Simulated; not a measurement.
# Lu2Ga2Au2, PBE: a self-consistent calculation at fixed positions

Program: an electronic-structure code (development build), plane waves with its own PAW datasets. The cell is a known structure type with other elements put in, then strained and with its atoms displaced. It was generated, and needn't be a real material.

## Input

Lengths are in Å, energies in eV and positions fractional. Keys for the starting density, mixing and convergence are left out.

```yaml
crystal:
  lattice:
    - [2.187044, 3.821689, 0.000444]
    - [-2.206311, 3.832813, -0.001443]
    - [0.003162, -0.000966, 7.365395]
  atoms:
    - { symbol: Lu, position: [0.984646, 0.997219, 0.001542] }
    - { symbol: Lu, position: [0.007585, 0.007288, 0.507878] }
    - { symbol: Ga, position: [0.348461, 0.289169, 0.295904] }
    - { symbol: Ga, position: [0.344033, 0.367584, 0.719989] }
    - { symbol: Au, position: [0.677244, 0.638003, 0.241389] }
    - { symbol: Au, position: [0.648558, 0.678471, 0.799573] }
kpoints:
  mp_grid: { grid: [5, 5, 3], shift: [0.0, 0.5, 0.5] }
magnetization:
  spin_polarized: false
scf:
  occupations: { method: fermi_dirac }
  lower_state_search: "off"
hamiltonian:
  pseudopotentials: { kind: paw }
  xc: pbe
basis:
  ecutwfc: 420
```

## Result

- Free energy: -63333.7266 eV per cell, -10555.6211 eV per atom (its zero depends on the PAW datasets)
- Energy extrapolated to zero smearing: -63333.6684 eV per cell
- Valence electrons: 114
- k-points at the start of the run: 38
- Spin: not polarised

Electrons near each atom are the smooth valence density's integral over a sphere (radii in Å: Lu 1.40, Ga 1.40, Au 1.40). The spheres may overlap, only waves up to 11 Å⁻¹ are summed, and the values aren't ionic charges.

| Atom | Electrons |
|---|---|
| Lu 1 | 22.79 |
| Lu 2 | 22.80 |
| Ga 3 | 12.25 |
| Ga 4 | 12.25 |
| Au 5 | 18.00 |
| Au 6 | 18.00 |

Long-wave Fourier components of the smooth valence density, as its integral over the cell times exp(-iG·r), in electrons:

| h k l | d, Å | Re | Im |
|---|---|---|---|
| 0 0 1 | 7.365 | 0.58 | 0.40 |
| 1 1 0 | 3.827 | 17.3 | -7.11 |
| 0 1 0 | 3.819 | 14.2 | 5.22 |
| 1 0 0 | 3.802 | 12.5 | 7.87 |
| 0 0 2 | 3.683 | -4.46 | 6.05 |
| 1 1 -1 | 3.397 | 3.16 | -8.15 |
| 1 1 1 | 3.396 | -2.93 | -0.34 |
| 0 1 -1 | 3.391 | 2.98 | 9.72 |
| 0 1 1 | 3.389 | -3.42 | 8.89 |
| 1 0 1 | 3.379 | 2.03 | 9.39 |
| 1 0 -1 | 3.378 | -2.18 | 11.0 |
| 1 1 -2 | 2.654 | 42.1 | 10.6 |
| 1 1 2 | 2.653 | 49.6 | -2.32 |
| 0 1 -2 | 2.652 | 51.3 | -0.38 |

This state isn't known to be the ground state.
